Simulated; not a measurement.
# K3GaF6, a composed functional: a self-consistent calculation at fixed positions

Program: an electronic-structure code (development build), plane waves with its own PAW datasets. The cell matches entry 2108655 of the Crystallography Open Database, at 0.995 times its volume per atom.

## Input

Lengths are in Å, energies in eV and positions fractional. Keys for the starting density, mixing and convergence are left out.

```yaml
crystal:
  lattice:
    - [0.0, 4.325016, 4.325016]
    - [4.325016, 0.0, 4.325016]
    - [4.325016, 4.325016, 0.0]
  atoms:
    - { symbol: K, position: [0.25, 0.25, 0.25] }
    - { symbol: K, position: [0.75, 0.75, 0.75] }
    - { symbol: K, position: [0.0, 0.0, 0.0] }
    - { symbol: Ga, position: [0.5, 0.5, 0.5] }
    - { symbol: F, position: [0.7098, 0.2902, 0.2902] }
    - { symbol: F, position: [0.2902, 0.7098, 0.2902] }
    - { symbol: F, position: [0.2902, 0.7098, 0.7098] }
    - { symbol: F, position: [0.7098, 0.2902, 0.7098] }
    - { symbol: F, position: [0.2902, 0.2902, 0.7098] }
    - { symbol: F, position: [0.7098, 0.7098, 0.2902] }
kpoints:
  mp_grid: { grid: [2, 2, 2], shift: [0, 0, 0] }
magnetization:
  spin_polarized: false
scf:
  occupations: { method: fermi_dirac }
hamiltonian:
  pseudopotentials: { kind: paw }
  xc:
    exchange: pbe
    correlation: pbe
    exx: { coeff: 0.351, omega: 0.11 }
basis:
  ecutwfc: 420
```

## Result

The hybrid ran on the mesh above. Its free energy and density were then corrected to a 4×4×4 mesh, by adding the change that a PBE run showed between the two meshes.

- Free energy: -13261.0076 eV per cell, -1326.1008 eV per atom (its zero depends on the PAW datasets)
- Valence electrons: 82
- k-points at the start of the run: 3
- Spin: not polarised

Electrons near each atom are the smooth valence density's integral over a sphere (radii in Å: K 1.40, Ga 1.40, F 0.96). The spheres may overlap, only waves up to 11 Å⁻¹ are summed, and the values aren't ionic charges.

| Atom | Electrons |
|---|---|
| K 1 | 7.80 |
| K 2 | 7.80 |
| K 3 | 7.92 |
| Ga 4 | 14.42 |
| F 5 | 6.81 |
| F 6 | 6.81 |
| F 7 | 6.81 |
| F 8 | 6.81 |
| F 9 | 6.81 |
| F 10 | 6.81 |

Long-wave Fourier components of the smooth valence density, as its integral over the cell times exp(-iG·r), in electrons:

| h k l | d, Å | Re | Im |
|---|---|---|---|
| 0 0 1 | 4.994 | -13.7 | 0.00 |
| 0 1 0 | 4.994 | -13.7 | 0.00 |
| 1 0 0 | 4.994 | -13.7 | 0.00 |
| 1 1 1 | 4.994 | -13.7 | 0.00 |
| 0 1 1 | 4.325 | 18.3 | 0.00 |
| 1 0 1 | 4.325 | 18.3 | 0.00 |
| 1 1 0 | 4.325 | 18.3 | 0.00 |
| 1 2 1 | 3.058 | 16.0 | 0.00 |
| 2 1 1 | 3.058 | 16.0 | 0.00 |
| 0 1 -1 | 3.058 | 16.0 | 0.00 |
| 1 0 -1 | 3.058 | 16.0 | 0.00 |
| 1 1 2 | 3.058 | 16.0 | 0.00 |
| 1 -1 0 | 3.058 | 16.0 | 0.00 |
| 0 1 2 | 2.608 | -1.98 | 0.00 |

This state isn't known to be the ground state.
